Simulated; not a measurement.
# O6CoReSr2, r2SCAN: a self-consistent calculation at fixed positions

Program: an electronic-structure code (development build), plane waves with its own PAW datasets. The cell is strained, with displaced atoms. It was generated, and needn't be a real material.

## Input

Lengths are in Å, energies in eV and positions fractional. Keys for the starting density, mixing and convergence are left out.

```yaml
crystal:
  lattice:
    - [-0.006367, 5.53316, -0.007231]
    - [5.677025, -0.006367, -0.060168]
    - [2.87833, 2.768564, -4.029163]
  atoms:
    - { symbol: O, position: [0.22948, 0.280477, 0.016033] }
    - { symbol: O, position: [0.285492, 0.774293, 0.989913] }
    - { symbol: O, position: [0.783109, 0.708464, 0.983373] }
    - { symbol: O, position: [0.720785, 0.242519, 0.001482] }
    - { symbol: Co, position: [0.006422, 0.003296, 0.000807] }
    - { symbol: Re, position: [0.499697, 0.482589, 0.033844] }
    - { symbol: Sr, position: [0.756319, 0.240584, 0.495851] }
    - { symbol: Sr, position: [0.245244, 0.744829, 0.521002] }
    - { symbol: O, position: [0.249035, 0.243942, 0.49249] }
    - { symbol: O, position: [0.755342, 0.744004, 0.514133] }
kpoints:
  mp_grid: { grid: [4, 4, 5], shift: [0.0, 0.0, 0.0] }
magnetization:
  spin_polarized: false
scf:
  occupations: { method: fermi_dirac, width: 0.0109 }
  lower_state_search: "off"
hamiltonian:
  pseudopotentials: { kind: paw }
  xc: r2scan
basis:
  ecutwfc: 500
```

## Result

- Free energy: -26539.8273 eV per cell, -2653.9827 eV per atom (its zero depends on the PAW datasets)
- Energy extrapolated to zero smearing: -26539.8256 eV per cell
- Valence electrons: 88
- k-points at the start of the run: 42
- Spin: not polarised

Electrons near each atom are the smooth valence density's integral over a sphere (radii in Å: O 0.95, Co 1.39, Re 1.40, Sr 1.40). The spheres may overlap, only waves up to 11 Å⁻¹ are summed, and the values aren't ionic charges.

| Atom | Electrons |
|---|---|
| O 1 | 5.74 |
| O 2 | 5.71 |
| O 3 | 5.80 |
| O 4 | 5.79 |
| Co 5 | 16.71 |
| Re 6 | 14.78 |
| Sr 7 | 8.01 |
| Sr 8 | 8.01 |
| O 9 | 5.81 |
| O 10 | 5.70 |

Long-wave Fourier components of the smooth valence density, as its integral over the cell times exp(-iG·r), in electrons:

| h k l | d, Å | Re | Im |
|---|---|---|---|
| 0 1 1 | 4.675 | -1.23 | 0.52 |
| 0 1 0 | 4.581 | 2.50 | -1.53 |
| 1 0 1 | 4.554 | 2.40 | 1.40 |
| 1 0 0 | 4.543 | 3.92 | -0.63 |
| 0 0 1 | 3.995 | 22.1 | -1.05 |
| 1 -1 0 | 3.967 | 21.4 | -2.31 |
| 1 1 1 | 3.958 | 21.9 | -2.20 |
| 0 2 1 | 2.838 | 21.0 | 0.45 |
| 1 1 2 | 2.835 | 19.2 | -3.77 |
| 1 -1 -1 | 2.833 | 18.5 | 0.29 |
| 1 -1 1 | 2.797 | 18.6 | -4.02 |
| 1 1 0 | 2.788 | 18.8 | -0.32 |
| 2 0 1 | 2.767 | 19.7 | -2.75 |
| 0 1 2 | 2.431 | 4.42 | 1.48 |

This state isn't known to be the ground state.
